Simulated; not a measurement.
# ZrF6Cs2, a composed functional: a self-consistent calculation at fixed positions

Program: an electronic-structure code (development build), plane waves with its own PAW datasets. The cell is disordered. It was generated, and needn't be a real material.

## Input

Lengths are in Å, energies in eV and positions fractional. Keys for the starting density, mixing and convergence are left out.

```yaml
crystal:
  lattice:
    - [5.880399, 0.173963, -0.287535]
    - [-0.177635, 5.223506, -0.115735]
    - [-0.524613, 0.193656, 6.195789]
  atoms:
    - { symbol: Zr, position: [0.575848, 0.439118, 0.668697] }
    - { symbol: F, position: [0.555702, 0.055866, 0.859959] }
    - { symbol: F, position: [0.325315, 0.450447, 0.015628] }
    - { symbol: F, position: [0.379467, 0.811295, 0.560961] }
    - { symbol: F, position: [0.480034, 0.194347, 0.257839] }
    - { symbol: F, position: [0.12347, 0.645685, 0.49647] }
    - { symbol: F, position: [0.266533, 0.779741, 0.298981] }
    - { symbol: Cs, position: [0.069623, 0.066737, 0.77655] }
    - { symbol: Cs, position: [0.724702, 0.718988, 0.195144] }
kpoints:
  mp_grid: { grid: [3, 4, 3], shift: [0.5, 0.5, 0.0] }
magnetization:
  spin_polarized: false
scf:
  occupations: { method: cold, width: 0.2022 }
  lower_state_search: "off"
hamiltonian:
  pseudopotentials: { kind: paw }
  xc: { exchange: slater, correlation: pbe }
basis:
  ecutwfc: 420
```

## Result

- Free energy: -19615.4926 eV per cell, -2179.4992 eV per atom (its zero depends on the PAW datasets)
- Energy extrapolated to zero smearing: -19615.4953 eV per cell
- Valence electrons: 72
- k-points at the start of the run: 18
- Spin: not polarised

Electrons near each atom are the smooth valence density's integral over a sphere (radii in Å: Zr 1.40, F 0.96, Cs 1.40). The spheres may overlap, only waves up to 11 Å⁻¹ are summed, and the values aren't ionic charges.

| Atom | Electrons |
|---|---|
| Zr 1 | 9.50 |
| F 2 | 6.58 |
| F 3 | 6.53 |
| F 4 | 6.63 |
| F 5 | 6.50 |
| F 6 | 6.60 |
| F 7 | 6.57 |
| Cs 8 | 6.66 |
| Cs 9 | 6.66 |

Long-wave Fourier components of the smooth valence density, as its integral over the cell times exp(-iG·r), in electrons:

| h k l | d, Å | Re | Im |
|---|---|---|---|
| 0 0 1 | 6.166 | -5.44 | 2.28 |
| 1 0 0 | 5.838 | -20.1 | -12.5 |
| 0 1 0 | 5.227 | -2.08 | 7.30 |
| 1 0 -1 | 4.550 | 1.08 | 5.45 |
| 0 1 1 | 4.010 | 10.7 | -10.4 |
| 1 0 1 | 3.985 | -6.59 | 5.20 |
| 0 1 -1 | 3.965 | -5.08 | -13.9 |
| 1 -1 0 | 3.898 | -6.89 | -6.21 |
| 1 1 0 | 3.891 | 8.02 | 8.61 |
| 1 -1 -1 | 3.449 | 15.0 | 1.62 |
| 1 1 -1 | 3.415 | -15.3 | 0.91 |
| 1 1 1 | 3.179 | -4.17 | 12.1 |
| 1 -1 1 | 3.160 | 9.39 | 8.89 |
| 0 0 2 | 3.083 | -4.92 | -1.62 |

This state isn't known to be the ground state.
